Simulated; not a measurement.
# H4Se6, r2SCAN: a self-consistent calculation at fixed positions

Program: an electronic-structure code (development build), plane waves with its own PAW datasets. The cell is a known structure type with other elements put in, then strained and with its atoms displaced. It was generated, and needn't be a real material.

## Input

Lengths are in Å, energies in eV and positions fractional. Keys for the starting density, mixing and convergence are left out.

```yaml
crystal:
  lattice:
    - [0.01868, 3.52316, 0.018439]
    - [6.287627, -1.728229, 0.024582]
    - [0.719563, -0.041173, -8.462906]
  atoms:
    - { symbol: H, position: [0.602022, 0.230781, 0.568112] }
    - { symbol: H, position: [0.390353, 0.781393, 0.438877] }
    - { symbol: H, position: [0.212882, 0.407765, 0.859139] }
    - { symbol: H, position: [0.807672, 0.598601, 0.143219] }
    - { symbol: Se, position: [0.04573, 0.054652, 0.711923] }
    - { symbol: Se, position: [0.974889, 0.946064, 0.300355] }
    - { symbol: Se, position: [0.791676, 0.555457, 0.653989] }
    - { symbol: Se, position: [0.231813, 0.442723, 0.347942] }
    - { symbol: Se, position: [0.35684, 0.739345, 0.972681] }
    - { symbol: Se, position: [0.613929, 0.240738, 0.026798] }
kpoints:
  mp_grid: { grid: [5, 3, 2], shift: [0.5, 0.0, 0.0] }
magnetization:
  spin_polarized: false
scf:
  occupations: { method: fermi_dirac, width: 0.0656 }
  lower_state_search: "off"
hamiltonian:
  pseudopotentials: { kind: paw }
  xc: r2scan
basis:
  ecutwfc: 500
```

## Result

- Free energy: -32920.2435 eV per cell, -3292.0243 eV per atom (its zero depends on the PAW datasets)
- Energy extrapolated to zero smearing: -32920.1753 eV per cell
- Valence electrons: 100
- k-points at the start of the run: 16
- Spin: not polarised

Electrons near each atom are the smooth valence density's integral over a sphere (radii in Å: H 0.66, Se 1.40). The spheres may overlap, only waves up to 11 Å⁻¹ are summed, and the values aren't ionic charges.

| Atom | Electrons |
|---|---|
| H 1 | 0.44 |
| H 2 | 0.43 |
| H 3 | 0.41 |
| H 4 | 0.41 |
| Se 5 | 14.54 |
| Se 6 | 14.55 |
| Se 7 | 14.55 |
| Se 8 | 14.54 |
| Se 9 | 14.55 |
| Se 10 | 14.54 |

Long-wave Fourier components of the smooth valence density, as its integral over the cell times exp(-iG·r), in electrons:

| h k l | d, Å | Re | Im |
|---|---|---|---|
| 0 0 1 | 8.466 | 3.66 | 0.50 |
| 0 1 0 | 6.277 | -1.12 | -0.21 |
| 0 1 1 | 5.246 | 4.21 | -0.40 |
| 0 1 -1 | 4.861 | 8.57 | -0.01 |
| 0 0 2 | 4.233 | -5.68 | 1.82 |
| 0 1 2 | 3.647 | -15.8 | 1.28 |
| 1 0 0 | 3.402 | 10.3 | -3.30 |
| 0 1 -2 | 3.387 | -6.28 | -0.63 |
| 1 -1 0 | 3.382 | 9.56 | -2.32 |
| 1 -1 -1 | 3.175 | -35.2 | 1.21 |
| 1 0 1 | 3.169 | -32.2 | 0.50 |
| 1 0 -1 | 3.144 | -12.4 | -2.26 |
| 0 2 0 | 3.138 | 11.4 | -2.58 |
| 1 -1 1 | 3.107 | -10.5 | -0.97 |

This state isn't known to be the ground state.
